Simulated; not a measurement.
# CuEr, PBE: a self-consistent calculation at fixed positions

Program: an electronic-structure code (development build), plane waves with its own PAW datasets. The cell matches entry 1524956 of the Crystallography Open Database, at 1.010 times its volume per atom.

## Input

Lengths are in Å, energies in eV and positions fractional. Keys for the starting density, mixing and convergence are left out.

```yaml
crystal:
  lattice:
    - [3.43636318, 0.0, 0.0]
    - [0.0, 3.43636318, 0.0]
    - [0.0, 0.0, 3.43636318]
  atoms:
    - { symbol: Cu, position: [0.0, 0.0, 0.0], spin: 1.0 }
    - { symbol: Er, position: [0.5, 0.5, 0.5], spin: -3.0 }
kpoints:
  mp_grid: { grid: [5, 5, 5], shift: [0.5, 0.5, 0.5] }
magnetization:
  spin_polarized: true
scf:
  occupations: { method: fermi_dirac, width: 0.0148 }
hamiltonian:
  pseudopotentials: { kind: paw }
  xc: pbe
basis:
  ecutwfc: 420
```

## Result

- Free energy: -18712.7800 eV per cell, -9356.3900 eV per atom (its zero depends on the PAW datasets)
- Energy extrapolated to zero smearing: -18712.7776 eV per cell
- Valence electrons: 41
- k-points at the start of the run: 63 (the crystal's symmetry wasn't imposed)
- Spin: collinear
- Total spin moment of the cell: about -2.4 μB

Electrons near each atom are the smooth valence density's integral over a sphere (radii in Å: Cu 1.40, Er 1.40). The spheres may overlap, only waves up to 11 Å⁻¹ are summed, and the values aren't ionic charges. The spin moments are the program's own, from other spheres that don't overlap.

| Atom | Electrons | Spin moment, μB |
|---|---|---|
| Cu 1 | 18.50 | 0.07 |
| Er 2 | 19.95 | -2.51 |

Long-wave Fourier components of the smooth valence density, as its integral over the cell times exp(-iG·r), in electrons:

| h k l | d, Å | Re | Im |
|---|---|---|---|
| 0 0 1 | 3.436 | -0.25 | 0.00 |
| 0 1 0 | 3.436 | -0.25 | 0.00 |
| 1 0 0 | 3.436 | -0.25 | 0.00 |
| 0 1 1 | 2.430 | 25.4 | 0.00 |
| 0 1 -1 | 2.430 | 25.4 | 0.00 |
| 1 0 1 | 2.430 | 25.4 | 0.00 |
| 1 0 -1 | 2.430 | 25.4 | 0.00 |
| 1 1 0 | 2.430 | 25.4 | 0.00 |
| 1 -1 0 | 2.430 | 25.4 | 0.00 |
| 1 1 1 | 1.984 | 1.03 | 0.00 |
| 1 1 -1 | 1.984 | 1.03 | 0.00 |
| 1 -1 1 | 1.984 | 1.03 | 0.00 |
| 1 -1 -1 | 1.984 | 1.03 | 0.00 |
| 0 0 2 | 1.718 | 18.3 | 0.00 |

This state isn't known to be the ground state. An open f shell has many self-consistent states, and a run often ends in a higher one.
